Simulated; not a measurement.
# NO4, HSE06: a self-consistent calculation at fixed positions

Program: an electronic-structure code (development build), plane waves with its own PAW datasets. The system is an isolated atom, molecule or cluster in a periodic box.

## Input

Lengths are in Å, energies in eV and positions fractional. Keys for the starting density, mixing and convergence are left out.

```yaml
crystal:
  lattice:
    - [9.821273, 0.0, 0.0]
    - [0.0, 9.821273, 0.0]
    - [0.0, 0.0, 9.821273]
  atoms:
    - { symbol: "N", position: [0.5, 0.5, 0.5] }
    - { symbol: O, position: [0.631720274, 0.5, 0.5] }
    - { symbol: O, position: [0.5, 0.631720274, 0.5] }
    - { symbol: O, position: [0.368279726, 0.5, 0.5] }
    - { symbol: O, position: [0.5, 0.368279726, 0.5] }
kpoints:
  mp_grid: { grid: [1, 1, 1], shift: [0, 0, 0] }
magnetization:
  spin_polarized: true
scf:
  occupations: { method: fermi_dirac }
hamiltonian:
  pseudopotentials: { kind: paw }
  xc: hse06
basis:
  ecutwfc: 420
```

## Result

- Free energy: -2632.2498 eV per cell, -526.4500 eV per atom (its zero depends on the PAW datasets)
- Energy extrapolated to zero smearing: -2632.2498 eV per cell
- Valence electrons: 29
- k-points at the start of the run: 1
- Spin: collinear
- Total spin moment of the cell: about 1.0 μB

Electrons near each atom are the smooth valence density's integral over a sphere (radii in Å: N 1.02, O 0.95). The spheres may overlap, only waves up to 11 Å⁻¹ are summed, and the values aren't ionic charges. The spin moments are the program's own, from other spheres that don't overlap.

| Atom | Electrons | Spin moment, μB |
|---|---|---|
| N 1 | 7.17 | -0.01 |
| O 2 | 5.85 | 0.34 |
| O 3 | 5.79 | 0.36 |
| O 4 | 5.81 | -0.42 |
| O 5 | 5.79 | 0.36 |

Long-wave Fourier components of the smooth valence density, as its integral over the cell times exp(-iG·r), in electrons:

| h k l | d, Å | Re | Im |
|---|---|---|---|
| 0 0 1 | 9.821 | -27.9 | 0.00 |
| 0 1 0 | 9.821 | -24.1 | 0.00 |
| 1 0 0 | 9.821 | -24.1 | 0.07 |
| 0 1 1 | 6.945 | 23.3 | 0.00 |
| 0 1 -1 | 6.945 | 23.3 | 0.00 |
| 1 0 1 | 6.945 | 23.2 | -0.07 |
| 1 0 -1 | 6.945 | 23.2 | -0.07 |
| 1 1 0 | 6.945 | 19.5 | -0.04 |
| 1 -1 0 | 6.945 | 19.5 | -0.04 |
| 1 1 1 | 5.670 | -18.9 | 0.04 |
| 1 1 -1 | 5.670 | -18.9 | 0.04 |
| 1 -1 1 | 5.670 | -18.9 | 0.04 |
| 1 -1 -1 | 5.670 | -18.9 | 0.04 |
| 0 0 2 | 4.911 | 25.1 | 0.00 |

This state isn't known to be the ground state.
